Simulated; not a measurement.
# Se2Pt, HSE06: a self-consistent calculation at fixed positions

Program: an electronic-structure code (development build), plane waves with its own PAW datasets. The cell matches entry 1537202 of the Crystallography Open Database, at 1.047 times its volume per atom.

## Input

Lengths are in Å, energies in eV and positions fractional. Keys for the starting density, mixing and convergence are left out.

```yaml
crystal:
  lattice:
    - [3.785718, 0.0, 0.0]
    - [-1.892859, 3.278529, 0.0]
    - [0.0, 0.0, 5.10947]
  atoms:
    - { symbol: Se, position: [0.3333, 0.6667, 0.255] }
    - { symbol: Se, position: [0.6667, 0.3333, 0.745] }
    - { symbol: Pt, position: [0.0, 0.0, 0.0] }
kpoints:
  mp_grid: { grid: [4, 4, 2], shift: [0, 0, 0] }
magnetization:
  spin_polarized: false
scf:
  occupations: { method: fermi_dirac }
hamiltonian:
  pseudopotentials: { kind: paw }
  xc: hse06
basis:
  ecutwfc: 420
```

## Result

The hybrid ran on the mesh above. Its free energy and density were then corrected to a 6×6×4 mesh, by adding the change that a PBE run showed between the two meshes.

- Free energy: -23467.4798 eV per cell, -7822.4933 eV per atom (its zero depends on the PAW datasets)
- Valence electrons: 50
- k-points at the start of the run: 14
- Spin: not polarised

Electrons near each atom are the smooth valence density's integral over a sphere (radii in Å: Se 1.40, Pt 1.40). The spheres may overlap, only waves up to 11 Å⁻¹ are summed, and the values aren't ionic charges.

| Atom | Electrons |
|---|---|
| Se 1 | 14.98 |
| Se 2 | 14.98 |
| Pt 3 | 17.10 |

Long-wave Fourier components of the smooth valence density, as its integral over the cell times exp(-iG·r), in electrons:

| h k l | d, Å | Re | Im |
|---|---|---|---|
| 0 0 1 | 5.109 | 14.0 | 0.00 |
| 0 1 0 | 3.279 | 0.26 | 0.00 |
| 1 0 0 | 3.279 | 0.26 | 0.00 |
| 1 -1 0 | 3.279 | 0.25 | 0.00 |
| 0 1 1 | 2.759 | 28.0 | 0.00 |
| 0 1 -1 | 2.759 | -7.45 | 0.00 |
| 1 0 1 | 2.759 | -7.45 | 0.00 |
| 1 0 -1 | 2.759 | 28.0 | 0.00 |
| 1 -1 1 | 2.759 | 28.0 | 0.00 |
| 1 -1 -1 | 2.759 | -7.44 | 0.00 |
| 0 0 2 | 2.555 | -10.1 | 0.00 |
| 0 1 2 | 2.015 | 13.3 | 0.00 |
| 0 1 -2 | 2.015 | 15.1 | 0.00 |
| 1 0 2 | 2.015 | 15.1 | 0.00 |

This state isn't known to be the ground state.
